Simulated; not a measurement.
# O4I2Bi2Ba2, PBE: a self-consistent calculation at fixed positions

Program: an electronic-structure code (development build), plane waves with its own PAW datasets. The cell is strained, with displaced atoms. It was generated, and needn't be a real material.

## Input

Lengths are in Å, energies in eV and positions fractional. Keys for the starting density, mixing and convergence are left out.

```yaml
crystal:
  lattice:
    - [6.043342, 0.08625, 0.035959]
    - [2.921705, -7.048541, 0.073084]
    - [-0.034604, 0.045752, -5.877452]
  atoms:
    - { symbol: O, position: [0.209741, 0.98845, 0.974192] }
    - { symbol: O, position: [0.736816, 0.996738, 0.465286] }
    - { symbol: O, position: [0.75998, 0.98612, 0.05601] }
    - { symbol: O, position: [0.252579, 0.019149, 0.490945] }
    - { symbol: I, position: [0.785464, 0.474691, 0.747091] }
    - { symbol: I, position: [0.228168, 0.501734, 0.250461] }
    - { symbol: Bi, position: [0.098709, 0.848051, 0.724453] }
    - { symbol: Bi, position: [0.952275, 0.102411, 0.262604] }
    - { symbol: Ba, position: [0.403679, 0.199464, 0.729098] }
    - { symbol: Ba, position: [0.619834, 0.767075, 0.251605] }
kpoints:
  mp_grid: { grid: [3, 3, 3], shift: [0.0, 0.5, 0.0] }
magnetization:
  spin_polarized: false
scf:
  occupations: { method: fermi_dirac }
  lower_state_search: "off"
hamiltonian:
  pseudopotentials: { kind: paw }
  xc: pbe
basis:
  ecutwfc: 420
```

## Result

- Free energy: -53993.8996 eV per cell, -5399.3900 eV per atom (its zero depends on the PAW datasets)
- Energy extrapolated to zero smearing: -53993.8995 eV per cell
- Valence electrons: 108
- k-points at the start of the run: 14
- Spin: not polarised

Electrons near each atom are the smooth valence density's integral over a sphere (radii in Å: O 0.95, I 1.40, Bi 1.40, Ba 1.40). The spheres may overlap, only waves up to 11 Å⁻¹ are summed, and the values aren't ionic charges.

| Atom | Electrons |
|---|---|
| O 1 | 5.67 |
| O 2 | 5.64 |
| O 3 | 5.64 |
| O 4 | 5.67 |
| I 5 | 15.14 |
| I 6 | 15.15 |
| Bi 7 | 12.70 |
| Bi 8 | 12.96 |
| Ba 9 | 7.43 |
| Ba 10 | 7.44 |

Long-wave Fourier components of the smooth valence density, as the integral over the cell of the density times exp(-iG·r), in electrons:

| h k l | d, Å | Re | Im |
|---|---|---|---|
| 0 1 0 | 7.089 | 13.8 | 1.18 |
| 0 0 1 | 5.877 | -4.47 | -2.87 |
| 1 0 0 | 5.616 | 16.7 | -2.53 |
| 1 1 0 | 5.501 | 9.13 | -0.16 |
| 0 1 -1 | 4.560 | -0.55 | 4.73 |
| 0 1 1 | 4.489 | -3.18 | -2.34 |
| 1 0 -1 | 4.070 | 6.45 | 1.66 |
| 1 1 -1 | 4.051 | -14.0 | -1.30 |
| 1 0 1 | 4.050 | -5.30 | 0.22 |
| 1 1 1 | 3.982 | 16.1 | 0.67 |
| 1 -1 0 | 3.775 | 5.46 | -1.70 |
| 1 2 0 | 3.672 | 11.5 | 2.29 |
| 0 2 0 | 3.544 | 33.5 | 2.00 |
| 1 -1 1 | 3.183 | 46.1 | -7.26 |

This state isn't known to be the ground state.
